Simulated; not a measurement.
# Be2Se2, a composed functional: a self-consistent calculation at fixed positions

Program: an electronic-structure code (development build), plane waves with its own PAW datasets. The cell is strained, with displaced atoms. It was generated, and needn't be a real material.

## Input

Lengths are in Å, energies in eV and positions fractional. Keys for the starting density, mixing and convergence are left out.

```yaml
crystal:
  lattice:
    - [-2.489593, -0.009155, 2.494327]
    - [2.468349, -0.008139, 2.473083]
    - [0.001016, 4.955429, -0.017294]
  atoms:
    - { symbol: Be, position: [0.001345, 0.001083, 0.992496] }
    - { symbol: Be, position: [0.486292, 0.510161, 0.494314] }
    - { symbol: Se, position: [0.994887, 0.492769, 0.248312] }
    - { symbol: Se, position: [0.517985, 0.01016, 0.74309] }
kpoints:
  mp_grid: { grid: [5, 5, 4], shift: [0.0, 0.5, 0.0] }
magnetization:
  spin_polarized: false
scf:
  occupations: { method: fermi_dirac }
  lower_state_search: "off"
hamiltonian:
  pseudopotentials: { kind: paw }
  xc: { exchange: r2scan, correlation: pbesol }
basis:
  ecutwfc: 500
```

## Result

- Free energy: -11159.6774 eV per cell, -2789.9194 eV per atom (its zero depends on the PAW datasets)
- Energy extrapolated to zero smearing: -11159.6774 eV per cell
- Valence electrons: 36
- k-points at the start of the run: 51
- Spin: not polarised

Electrons near each atom are the smooth valence density's integral over a sphere (radii in Å: Be 1.31, Se 1.40). The spheres may overlap, only waves up to 11 Å⁻¹ are summed, and the values aren't ionic charges.

| Atom | Electrons |
|---|---|
| Be 1 | 2.46 |
| Be 2 | 2.51 |
| Se 3 | 15.48 |
| Se 4 | 15.49 |

Long-wave Fourier components of the smooth valence density, as its integral over the cell times exp(-iG·r), in electrons:

| h k l | d, Å | Re | Im |
|---|---|---|---|
| 0 0 1 | 4.955 | -0.45 | 0.00 |
| 1 0 0 | 3.524 | 0.07 | 1.67 |
| 0 1 0 | 3.494 | -0.01 | -1.26 |
| 1 0 -1 | 2.879 | 2.48 | 21.2 |
| 1 0 1 | 2.865 | 0.74 | -21.2 |
| 0 1 -1 | 2.862 | 0.25 | -21.3 |
| 0 1 1 | 2.849 | 0.63 | 21.2 |
| 1 1 0 | 2.484 | -18.3 | 0.95 |
| 1 -1 0 | 2.479 | -18.4 | 0.65 |
| 0 0 2 | 2.478 | -18.4 | -0.98 |
| 1 1 -1 | 2.227 | 2.47 | -0.20 |
| 1 -1 -1 | 2.217 | 0.59 | -0.05 |
| 1 -1 1 | 2.217 | -0.03 | -0.01 |
| 1 1 1 | 2.214 | -1.90 | 0.04 |

This state isn't known to be the ground state.
